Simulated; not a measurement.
# YAg4Sb2, PBE0: a self-consistent calculation at fixed positions

Program: an electronic-structure code (development build), plane waves with its own PAW datasets. The cell is a known structure type with other elements put in, at an estimated volume. It was generated, and needn't be a real material.

## Input

Lengths are in Å, energies in eV and positions fractional. Keys for the starting density, mixing and convergence are left out.

```yaml
crystal:
  lattice:
    - [4.691073, 0.0, 0.0]
    - [-2.345536, 4.062591, 0.0]
    - [0.0, -2.708391, 8.256185]
  atoms:
    - { symbol: "Y", position: [0.0, 0.0, 0.0] }
    - { symbol: Ag, position: [0.14193, 0.28386, 0.42579] }
    - { symbol: Ag, position: [0.85807, 0.71614, 0.57421] }
    - { symbol: Ag, position: [0.43502, 0.87004, 0.30506] }
    - { symbol: Ag, position: [0.56498, 0.12996, 0.69494] }
    - { symbol: Sb, position: [0.25457, 0.50914, 0.76371] }
    - { symbol: Sb, position: [0.74543, 0.49086, 0.23629] }
kpoints:
  mp_grid: { grid: [3, 3, 1], shift: [0, 0, 0] }
magnetization:
  spin_polarized: false
scf:
  occupations: { method: fermi_dirac }
hamiltonian:
  pseudopotentials: { kind: paw }
  xc: pbe0
basis:
  ecutwfc: 420
```

## Result

The hybrid ran on the mesh above. Its free energy and density were then corrected to a 5×5×2 mesh, by adding the change that a PBE run showed between the two meshes.

- Free energy: -47201.4557 eV per cell, -6743.0651 eV per atom (its zero depends on the PAW datasets)
- Valence electrons: 117
- k-points at the start of the run: 4
- Spin: not polarised

Electrons near each atom are the smooth valence density's integral over a sphere (radii in Å: Y 1.40, Ag 1.40, Sb 1.40). The spheres may overlap, only waves up to 11 Å⁻¹ are summed, and the values aren't ionic charges.

| Atom | Electrons |
|---|---|
| Y 1 | 8.65 |
| Ag 2 | 18.09 |
| Ag 3 | 18.09 |
| Ag 4 | 18.15 |
| Ag 5 | 18.15 |
| Sb 6 | 13.21 |
| Sb 7 | 13.21 |

Long-wave Fourier components of the smooth valence density, as its integral over the cell times exp(-iG·r), in electrons:

| h k l | d, Å | Re | Im |
|---|---|---|---|
| 0 0 1 | 8.256 | -32.0 | 0.00 |
| 0 0 2 | 4.128 | -20.1 | 0.00 |
| 0 1 -1 | 4.009 | -2.55 | 0.00 |
| 1 0 0 | 4.009 | -2.55 | 0.00 |
| 1 -1 0 | 4.009 | -2.55 | 0.00 |
| 0 1 0 | 3.860 | -0.78 | 0.00 |
| 1 -1 1 | 3.860 | -0.80 | 0.00 |
| 1 0 -1 | 3.860 | -0.80 | 0.00 |
| 0 1 -2 | 3.397 | -1.47 | 0.00 |
| 1 0 1 | 3.397 | -1.46 | 0.00 |
| 1 -1 -1 | 3.397 | -1.46 | 0.00 |
| 0 1 1 | 3.141 | 8.03 | 0.00 |
| 1 0 -2 | 3.141 | 7.97 | 0.00 |
| 1 -1 2 | 3.141 | 7.97 | 0.00 |

This state isn't known to be the ground state.
